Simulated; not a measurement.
# Ga3Nb, PBE: a self-consistent calculation at fixed positions

Program: an electronic-structure code (development build), plane waves with its own PAW datasets. The cell is strained, with displaced atoms. It was generated, and needn't be a real material.

## Input

Lengths are in Å, energies in eV and positions fractional. Keys for the starting density, mixing and convergence are left out.

```yaml
crystal:
  lattice:
    - [-0.050236, 3.861333, -0.008385]
    - [3.855625, -0.050236, -0.038679]
    - [1.947292, 1.915216, -4.479187]
  atoms:
    - { symbol: Ga, position: [0.519211, 0.454328, 0.020514] }
    - { symbol: Nb, position: [0.001142, 0.008113, 0.993246] }
    - { symbol: Ga, position: [0.768233, 0.238392, 0.525139] }
    - { symbol: Ga, position: [0.262793, 0.714371, 0.505913] }
kpoints:
  mp_grid: { grid: [5, 5, 4], shift: [0.5, 0.0, 0.5] }
magnetization:
  spin_polarized: false
scf:
  occupations: { method: fermi_dirac }
  lower_state_search: "off"
hamiltonian:
  pseudopotentials: { kind: paw }
  xc: pbe
basis:
  ecutwfc: 420
```

## Result

- Free energy: -15902.3069 eV per cell, -3975.5767 eV per atom (its zero depends on the PAW datasets)
- Energy extrapolated to zero smearing: -15902.2937 eV per cell
- Valence electrons: 52
- k-points at the start of the run: 50
- Spin: not polarised

Electrons near each atom are the smooth valence density's integral over a sphere (radii in Å: Ga 1.40, Nb 1.40). The spheres may overlap, only waves up to 11 Å⁻¹ are summed, and the values aren't ionic charges.

| Atom | Electrons |
|---|---|
| Ga 1 | 12.19 |
| Nb 2 | 11.39 |
| Ga 3 | 12.12 |
| Ga 4 | 12.12 |

Long-wave Fourier components of the smooth valence density, as its integral over the cell times exp(-iG·r), in electrons:

| h k l | d, Å | Re | Im |
|---|---|---|---|
| 0 0 1 | 4.455 | -1.30 | 1.13 |
| 0 1 1 | 3.563 | 1.00 | -1.51 |
| 1 0 1 | 3.548 | -3.02 | 3.05 |
| 1 0 0 | 3.536 | -1.42 | 1.12 |
| 0 1 0 | 3.512 | -2.94 | -3.44 |
| 1 -1 0 | 2.764 | -2.68 | 1.08 |
| 1 1 1 | 2.692 | -2.38 | 1.01 |
| 0 1 2 | 2.376 | -6.05 | 0.08 |
| 1 -1 -1 | 2.360 | 27.8 | -4.44 |
| 1 0 2 | 2.359 | -0.39 | 2.66 |
| 1 0 -1 | 2.349 | -2.34 | -0.30 |
| 1 -1 1 | 2.337 | 26.1 | -8.78 |
| 0 1 -1 | 2.330 | -2.17 | -3.54 |
| 1 1 2 | 2.322 | 27.4 | -2.75 |

This state isn't known to be the ground state.
